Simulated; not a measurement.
# ZrCs2Cl6, r2SCAN: a self-consistent calculation at fixed positions

Program: an electronic-structure code (development build), plane waves with its own PAW datasets. The cell is strained, with displaced atoms. It was generated, and needn't be a real material.

## Input

Lengths are in Å, energies in eV and positions fractional. Keys for the starting density, mixing and convergence are left out.

```yaml
crystal:
  lattice:
    - [-0.018254, 5.233702, 5.246003]
    - [5.190286, 0.000975, 5.226774]
    - [5.175163, 5.19935, 0.016099]
  atoms:
    - { symbol: Zr, position: [0.004333, 0.026727, 0.994178] }
    - { symbol: Cs, position: [0.244137, 0.26227, 0.283095] }
    - { symbol: Cs, position: [0.773349, 0.687125, 0.777948] }
    - { symbol: Cl, position: [0.759596, 0.278242, 0.223988] }
    - { symbol: Cl, position: [0.237442, 0.786188, 0.202401] }
    - { symbol: Cl, position: [0.213928, 0.763944, 0.776484] }
    - { symbol: Cl, position: [0.764732, 0.21004, 0.779338] }
    - { symbol: Cl, position: [0.250854, 0.20251, 0.747338] }
    - { symbol: Cl, position: [0.780102, 0.789491, 0.205244] }
kpoints:
  mp_grid: { grid: [3, 3, 3], shift: [0.0, 0.5, 0.0] }
magnetization:
  spin_polarized: false
scf:
  occupations: { method: cold, width: 0.1564 }
  lower_state_search: "off"
hamiltonian:
  pseudopotentials: { kind: paw }
  xc: r2scan
basis:
  ecutwfc: 500
```

## Result

- Free energy: -22087.7809 eV per cell, -2454.1979 eV per atom (its zero depends on the PAW datasets)
- Energy extrapolated to zero smearing: -22087.7809 eV per cell
- Valence electrons: 72
- k-points at the start of the run: 14
- Spin: not polarised

Electrons near each atom are the smooth valence density's integral over a sphere (radii in Å: Zr 1.40, Cs 1.40, Cl 1.28). The spheres may overlap, only waves up to 11 Å⁻¹ are summed, and the values aren't ionic charges.

| Atom | Electrons |
|---|---|
| Zr 1 | 10.26 |
| Cs 2 | 6.68 |
| Cs 3 | 6.69 |
| Cl 4 | 6.26 |
| Cl 5 | 6.33 |
| Cl 6 | 6.27 |
| Cl 7 | 6.30 |
| Cl 8 | 6.37 |
| Cl 9 | 6.30 |

Long-wave Fourier components of the smooth valence density, as the integral over the cell of the density times exp(-iG·r), in electrons:

| h k l | d, Å | Re | Im |
|---|---|---|---|
| 1 0 0 | 6.046 | 14.6 | -0.23 |
| 1 1 1 | 6.018 | 15.0 | -1.21 |
| 0 1 0 | 6.016 | 11.9 | -1.77 |
| 0 0 1 | 5.993 | 15.7 | 0.80 |
| 1 1 0 | 5.228 | 8.86 | -2.70 |
| 1 0 1 | 5.216 | 9.32 | 3.96 |
| 0 1 1 | 5.192 | 8.43 | 3.41 |
| 2 1 1 | 3.705 | 6.87 | -2.56 |
| 1 -1 0 | 3.692 | 6.33 | -3.55 |
| 1 0 -1 | 3.685 | 7.19 | 1.50 |
| 1 2 1 | 3.683 | 6.67 | -0.23 |
| 0 1 -1 | 3.680 | 7.26 | 1.61 |
| 1 1 2 | 3.668 | 6.36 | -1.71 |
| 2 1 0 | 3.158 | 4.94 | -0.72 |

This state isn't known to be the ground state.
